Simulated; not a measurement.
# TlCs2Cl6Bi, HSE06: a self-consistent calculation at fixed positions

Program: an electronic-structure code (development build), plane waves with its own PAW datasets. The cell is a known structure type with other elements put in, at an estimated volume. It was generated, and needn't be a real material.

## Input

Lengths are in Å, energies in eV and positions fractional. Keys for the starting density, mixing and convergence are left out.

```yaml
crystal:
  lattice:
    - [0.0, 5.462106, 5.462106]
    - [5.462106, 0.0, 5.462106]
    - [5.462106, 5.462106, 0.0]
  atoms:
    - { symbol: Tl, position: [0.5, 0.5, 0.5] }
    - { symbol: Cs, position: [0.25, 0.25, 0.25] }
    - { symbol: Cs, position: [0.75, 0.75, 0.75] }
    - { symbol: Cl, position: [0.77, 0.23, 0.23] }
    - { symbol: Cl, position: [0.23, 0.77, 0.23] }
    - { symbol: Cl, position: [0.23, 0.77, 0.77] }
    - { symbol: Cl, position: [0.77, 0.23, 0.77] }
    - { symbol: Cl, position: [0.23, 0.23, 0.77] }
    - { symbol: Cl, position: [0.77, 0.77, 0.23] }
    - { symbol: Bi, position: [0.0, 0.0, 0.0] }
kpoints:
  mp_grid: { grid: [2, 2, 2], shift: [0, 0, 0] }
magnetization:
  spin_polarized: false
scf:
  occupations: { method: fermi_dirac }
hamiltonian:
  pseudopotentials: { kind: paw }
  xc: hse06
total_charge: 1
basis:
  ecutwfc: 420
```

## Result

The hybrid ran on the mesh above. Its free energy and density were then corrected to a 3×3×3 mesh, by adding the change that a PBE run showed between the two meshes.

- Free energy: -41697.8836 eV per cell, -4169.7884 eV per atom (its zero depends on the PAW datasets)
- Valence electrons: 87
- k-points at the start of the run: 3
- Spin: not polarised

Electrons near each atom are the smooth valence density's integral over a sphere (radii in Å: Tl 1.40, Cs 1.40, Cl 1.28, Bi 1.40). The spheres may overlap, only waves up to 11 Å⁻¹ are summed, and the values aren't ionic charges.

| Atom | Electrons |
|---|---|
| Tl 1 | 11.09 |
| Cs 2 | 6.66 |
| Cs 3 | 6.66 |
| Cl 4 | 6.23 |
| Cl 5 | 6.23 |
| Cl 6 | 6.23 |
| Cl 7 | 6.23 |
| Cl 8 | 6.23 |
| Cl 9 | 6.23 |
| Bi 10 | 12.77 |

Long-wave Fourier components of the smooth valence density, as its integral over the cell times exp(-iG·r), in electrons:

| h k l | d, Å | Re | Im |
|---|---|---|---|
| 0 0 1 | 6.307 | 6.10 | 0.00 |
| 0 1 0 | 6.307 | 6.10 | 0.00 |
| 1 0 0 | 6.307 | 6.10 | 0.00 |
| 1 1 1 | 6.307 | 6.10 | 0.00 |
| 0 1 1 | 5.462 | 21.6 | 0.00 |
| 1 0 1 | 5.462 | 21.6 | 0.00 |
| 1 1 0 | 5.462 | 21.6 | 0.00 |
| 0 1 -1 | 3.862 | 18.4 | 0.00 |
| 1 0 -1 | 3.862 | 18.4 | 0.00 |
| 1 1 2 | 3.862 | 18.4 | 0.00 |
| 1 2 1 | 3.862 | 18.4 | 0.00 |
| 1 -1 0 | 3.862 | 18.4 | 0.00 |
| 2 1 1 | 3.862 | 18.4 | 0.00 |
| 0 0 2 | 3.154 | -13.0 | 0.00 |

This state isn't known to be the ground state.
